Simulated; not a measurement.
# Y2O8Sn2N4, a composed functional: a self-consistent calculation at fixed positions

Program: an electronic-structure code (development build), plane waves with its own PAW datasets. The cell is a known structure type with other elements put in, at an estimated volume. It was generated, and needn't be a real material.

## Input

Lengths are in Å, energies in eV and positions fractional. Keys for the starting density, mixing and convergence are left out.

```yaml
crystal:
  lattice:
    - [-4.121242, 5.583702, 0.0]
    - [4.121242, 0.0, 5.654534]
    - [4.121242, 5.583702, 0.0]
  atoms:
    - { symbol: "Y", position: [0.504, 0.0, 0.504] }
    - { symbol: "Y", position: [0.754, 0.5, 0.754] }
    - { symbol: O, position: [0.3354, 0.18, 0.0734] }
    - { symbol: O, position: [0.4054, 0.32, 0.5034] }
    - { symbol: O, position: [0.5034, 0.68, 0.4054] }
    - { symbol: O, position: [0.0734, 0.82, 0.3354] }
    - { symbol: Sn, position: [0.0, 0.0, 0.0] }
    - { symbol: Sn, position: [0.25, 0.5, 0.25] }
    - { symbol: O, position: [0.7851, 0.1862, 0.6869] }
    - { symbol: O, position: [0.8489, 0.3138, 0.1231] }
    - { symbol: O, position: [0.1231, 0.6862, 0.8489] }
    - { symbol: O, position: [0.6869, 0.8138, 0.7851] }
    - { symbol: "N", position: [0.2701, 0.0, 0.2701] }
    - { symbol: "N", position: [0.5201, 0.5, 0.5201] }
    - { symbol: "N", position: [0.79, 0.0, 0.79] }
    - { symbol: "N", position: [0.04, 0.5, 0.04] }
kpoints:
  mp_grid: { grid: [3, 3, 3], shift: [0.5, 0.5, 0.5] }
magnetization:
  spin_polarized: false
scf:
  occupations: { method: methfessel_paxton, width: 0.2685 }
  lower_state_search: "off"
hamiltonian:
  pseudopotentials: { kind: paw }
  xc: { exchange: { rpw86: 0.33, rpbe: 0.67 }, correlation: lda }
basis:
  ecutwfc: 420
```

## Result

- Free energy: -26215.0847 eV per cell, -1638.4428 eV per atom (its zero depends on the PAW datasets)
- Energy extrapolated to zero smearing: -26215.0686 eV per cell
- Valence electrons: 118
- k-points at the start of the run: 8
- Spin: not polarised

Electrons near each atom are the smooth valence density's integral over a sphere (radii in Å: Y 1.40, O 0.95, Sn 1.40, N 1.02). The spheres may overlap, only waves up to 11 Å⁻¹ are summed, and the values aren't ionic charges.

| Atom | Electrons |
|---|---|
| Y 1 | 8.62 |
| Y 2 | 8.62 |
| O 3 | 5.94 |
| O 4 | 5.94 |
| O 5 | 5.94 |
| O 6 | 5.94 |
| Sn 7 | 12.02 |
| Sn 8 | 12.02 |
| O 9 | 6.00 |
| O 10 | 6.00 |
| O 11 | 6.00 |
| O 12 | 6.00 |
| N 13 | 5.84 |
| N 14 | 5.84 |
| N 15 | 6.08 |
| N 16 | 6.08 |

Long-wave Fourier components of the smooth valence density, as its integral over the cell times exp(-iG·r), in electrons:

| h k l | d, Å | Re | Im |
|---|---|---|---|
| 1 0 0 | 5.721 | 2.07 | -2.81 |
| 1 -1 0 | 5.721 | 2.81 | 2.07 |
| 0 0 1 | 5.721 | 2.07 | -2.81 |
| 0 1 1 | 5.721 | 2.81 | 2.07 |
| 1 1 1 | 3.973 | 4.27 | -0.55 |
| 1 -1 1 | 3.973 | 4.27 | -0.55 |
| 1 0 -1 | 3.330 | 56.2 | 0.00 |
| 1 -2 -1 | 3.330 | 56.2 | 0.00 |
| 2 -1 0 | 3.316 | -13.1 | -6.92 |
| 0 1 2 | 3.316 | -13.1 | -6.92 |
| 0 1 -1 | 3.277 | 7.70 | -8.57 |
| 0 2 1 | 3.277 | 8.57 | -7.70 |
| 1 1 0 | 3.277 | 7.70 | 8.57 |
| 1 -2 0 | 3.277 | 8.57 | -7.70 |

This state isn't known to be the ground state.
